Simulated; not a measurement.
# Hf2Ge2Te8, PBE: a self-consistent calculation at fixed positions

Program: an electronic-structure code (development build), plane waves with its own PAW datasets. The cell is strained, with displaced atoms. It was generated, and needn't be a real material.

## Input

Lengths are in Å, energies in eV and positions fractional. Keys for the starting density, mixing and convergence are left out.

```yaml
crystal:
  lattice:
    - [4.052817, 0.006079, 0.07358]
    - [2.014223, -7.906651, -0.00984]
    - [-0.202888, -0.064147, -11.043934]
  atoms:
    - { symbol: Hf, position: [0.700683, 0.721801, 0.772178] }
    - { symbol: Hf, position: [0.323863, 0.339799, 0.268503] }
    - { symbol: Ge, position: [0.232984, 0.544672, 0.481224] }
    - { symbol: Ge, position: [0.801496, 0.454799, 0.969609] }
    - { symbol: Te, position: [0.021608, 0.933614, 0.752805] }
    - { symbol: Te, position: [0.965442, 0.032077, 0.247592] }
    - { symbol: Te, position: [0.119502, 0.79323, 0.970465] }
    - { symbol: Te, position: [0.934394, 0.200979, 0.446822] }
    - { symbol: Te, position: [0.243657, 0.452345, 0.697903] }
    - { symbol: Te, position: [0.757234, 0.540755, 0.214374] }
    - { symbol: Te, position: [0.346826, 0.224787, 0.99269] }
    - { symbol: Te, position: [0.621757, 0.756674, 0.491634] }
kpoints:
  mp_grid: { grid: [5, 3, 2], shift: [0.0, 0.5, 0.5] }
magnetization:
  spin_polarized: false
scf:
  occupations: { method: fermi_dirac, width: 0.0153 }
  lower_state_search: "off"
hamiltonian:
  pseudopotentials: { kind: paw }
  xc: pbe
basis:
  ecutwfc: 420
```

## Result

- Free energy: -95874.4184 eV per cell, -7989.5349 eV per atom (its zero depends on the PAW datasets)
- Energy extrapolated to zero smearing: -95874.4184 eV per cell
- Valence electrons: 208
- k-points at the start of the run: 15
- Spin: not polarised

Electrons near each atom are the smooth valence density's integral over a sphere (radii in Å: Hf 1.40, Ge 1.40, Te 1.40). The spheres may overlap, only waves up to 11 Å⁻¹ are summed, and the values aren't ionic charges.

| Atom | Electrons |
|---|---|
| Hf 1 | 24.15 |
| Hf 2 | 24.02 |
| Ge 3 | 13.01 |
| Ge 4 | 12.77 |
| Te 5 | 14.41 |
| Te 6 | 14.13 |
| Te 7 | 14.15 |
| Te 8 | 14.17 |
| Te 9 | 14.22 |
| Te 10 | 14.34 |
| Te 11 | 14.14 |
| Te 12 | 14.17 |

Long-wave Fourier components of the smooth valence density, as the integral over the cell of the density times exp(-iG·r), in electrons:

| h k l | d, Å | Re | Im |
|---|---|---|---|
| 0 0 1 | 11.038 | -0.02 | -1.84 |
| 0 1 0 | 7.909 | -31.5 | 5.97 |
| 0 1 1 | 6.465 | -43.9 | 5.10 |
| 0 1 -1 | 6.394 | 51.9 | -7.67 |
| 0 0 2 | 5.519 | -20.4 | 20.8 |
| 0 1 2 | 4.551 | -0.68 | 2.66 |
| 0 1 -2 | 4.502 | -1.59 | -8.67 |
| 0 2 0 | 3.955 | -12.7 | 12.8 |
| 1 0 0 | 3.927 | 16.9 | -3.11 |
| 1 1 0 | 3.922 | -13.0 | 5.34 |
| 1 0 -1 | 3.745 | 13.1 | 1.24 |
| 0 2 1 | 3.737 | -6.53 | 0.88 |
| 1 1 -1 | 3.734 | -3.71 | 4.85 |
| 0 2 -1 | 3.709 | 1.39 | 23.9 |

This state isn't known to be the ground state.
